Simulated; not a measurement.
# O6Sr2ReDy, r2SCAN: a self-consistent calculation at fixed positions

Program: an electronic-structure code (development build), plane waves with its own PAW datasets. The cell matches entry 1534230 of the Crystallography Open Database, at 0.978 times its volume per atom.

## Input

Lengths are in Å, energies in eV and positions fractional. Keys for the starting density, mixing and convergence are left out.

```yaml
crystal:
  lattice:
    - [0.0, 4.074799, 4.074799]
    - [4.074799, 0.0, 4.074799]
    - [4.074799, 4.074799, 0.0]
  atoms:
    - { symbol: O, position: [0.75, 0.25, 0.25] }
    - { symbol: O, position: [0.25, 0.75, 0.25] }
    - { symbol: O, position: [0.25, 0.75, 0.75] }
    - { symbol: O, position: [0.75, 0.25, 0.75] }
    - { symbol: O, position: [0.25, 0.25, 0.75] }
    - { symbol: O, position: [0.75, 0.75, 0.25] }
    - { symbol: Sr, position: [0.25, 0.25, 0.25] }
    - { symbol: Sr, position: [0.75, 0.75, 0.75] }
    - { symbol: Re, position: [0.0, 0.0, 0.0] }
    - { symbol: Dy, position: [0.5, 0.5, 0.5] }
kpoints:
  mp_grid: { grid: [4, 4, 4], shift: [0.0, 0.0, 0.0] }
magnetization:
  spin_polarized: false
scf:
  occupations: { method: cold, width: 0.2723 }
hamiltonian:
  pseudopotentials: { kind: paw }
  xc: r2scan
basis:
  ecutwfc: 500
```

## Result

- Free energy: -32026.3246 eV per cell, -3202.6325 eV per atom (its zero depends on the PAW datasets)
- Energy extrapolated to zero smearing: -32026.2819 eV per cell
- Valence electrons: 91
- k-points at the start of the run: 36 (the crystal's symmetry wasn't imposed)
- Spin: not polarised

Electrons near each atom are the smooth valence density's integral over a sphere (radii in Å: O 0.95, Sr 1.40, Re 1.40, Dy 1.40). The spheres may overlap, only waves up to 11 Å⁻¹ are summed, and the values aren't ionic charges.

| Atom | Electrons |
|---|---|
| O 1 | 5.76 |
| O 2 | 5.76 |
| O 3 | 5.76 |
| O 4 | 5.76 |
| O 5 | 5.76 |
| O 6 | 5.76 |
| Sr 7 | 7.98 |
| Sr 8 | 7.98 |
| Re 9 | 13.90 |
| Dy 10 | 18.90 |

Long-wave Fourier components of the smooth valence density, as the integral over the cell of the density times exp(-iG·r), in electrons:

| h k l | d, Å | Re | Im |
|---|---|---|---|
| 0 0 1 | 4.705 | -4.80 | 0.00 |
| 0 1 0 | 4.705 | -4.80 | 0.00 |
| 1 0 0 | 4.705 | -4.80 | 0.00 |
| 1 1 1 | 4.705 | -4.82 | 0.00 |
| 0 1 1 | 4.075 | 23.6 | 0.00 |
| 1 0 1 | 4.075 | 23.6 | 0.00 |
| 1 1 0 | 4.075 | 23.6 | 0.00 |
| 1 2 1 | 2.881 | 19.9 | 0.00 |
| 2 1 1 | 2.881 | 19.9 | 0.00 |
| 0 1 -1 | 2.881 | 19.9 | 0.00 |
| 1 0 -1 | 2.881 | 19.9 | 0.00 |
| 1 1 2 | 2.881 | 19.9 | 0.00 |
| 1 -1 0 | 2.881 | 19.9 | 0.00 |
| 0 1 2 | 2.457 | -4.32 | 0.00 |

This state isn't known to be the ground state. Spin polarisation was switched off, and a magnetic state may lie much lower.
